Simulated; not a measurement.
# FeI2, r2SCAN: a self-consistent calculation at fixed positions

Program: an electronic-structure code (development build), plane waves with its own PAW datasets. The cell is strained, with displaced atoms. It was generated, and needn't be a real material.

## Input

Lengths are in Å, energies in eV and positions fractional. Keys for the starting density, mixing and convergence are left out.

```yaml
crystal:
  lattice:
    - [2.020166, 3.502304, -0.004824]
    - [-2.017383, 3.500697, -0.005922]
    - [0.001834, -0.010366, 6.743985]
  atoms:
    - { symbol: Fe, position: [0.009688, 0.984151, 0.993883] }
    - { symbol: I, position: [0.353978, 0.29985, 0.239643] }
    - { symbol: I, position: [0.686152, 0.684293, 0.768724] }
kpoints:
  mp_grid: { grid: [5, 5, 3], shift: [0.0, 0.0, 0.5] }
magnetization:
  spin_polarized: false
scf:
  occupations: { method: methfessel_paxton, width: 0.092 }
  lower_state_search: "off"
hamiltonian:
  pseudopotentials: { kind: paw }
  xc: r2scan
basis:
  ecutwfc: 500
```

## Result

- Free energy: -19541.3584 eV per cell, -6513.7861 eV per atom (its zero depends on the PAW datasets)
- Energy extrapolated to zero smearing: -19541.3584 eV per cell
- Valence electrons: 50
- k-points at the start of the run: 38
- Spin: not polarised

Electrons near each atom are the smooth valence density's integral over a sphere (radii in Å: Fe 1.40, I 1.40). The spheres may overlap, only waves up to 11 Å⁻¹ are summed, and the values aren't ionic charges.

| Atom | Electrons |
|---|---|
| Fe 1 | 15.19 |
| I 2 | 15.08 |
| I 3 | 15.10 |

Long-wave Fourier components of the smooth valence density, as its integral over the cell times exp(-iG·r), in electrons:

| h k l | d, Å | Re | Im |
|---|---|---|---|
| 0 0 1 | 6.744 | 17.5 | 0.48 |
| 1 1 0 | 3.502 | -1.98 | 1.58 |
| 1 0 0 | 3.499 | 0.94 | 0.70 |
| 0 1 0 | 3.497 | 4.20 | 0.83 |
| 0 0 2 | 3.372 | -9.65 | 2.09 |
| 1 1 -1 | 3.111 | -5.68 | 0.88 |
| 1 0 -1 | 3.107 | 28.4 | -2.85 |
| 0 1 -1 | 3.107 | 30.2 | 2.12 |
| 1 0 1 | 3.104 | -7.03 | 2.62 |
| 1 1 1 | 3.104 | 26.4 | -0.61 |
| 0 1 1 | 3.102 | -8.51 | 1.14 |
| 1 1 -2 | 2.433 | 17.8 | -0.57 |
| 0 1 -2 | 2.430 | 18.4 | 1.08 |
| 1 0 -2 | 2.429 | 20.4 | -2.15 |

This state isn't known to be the ground state.
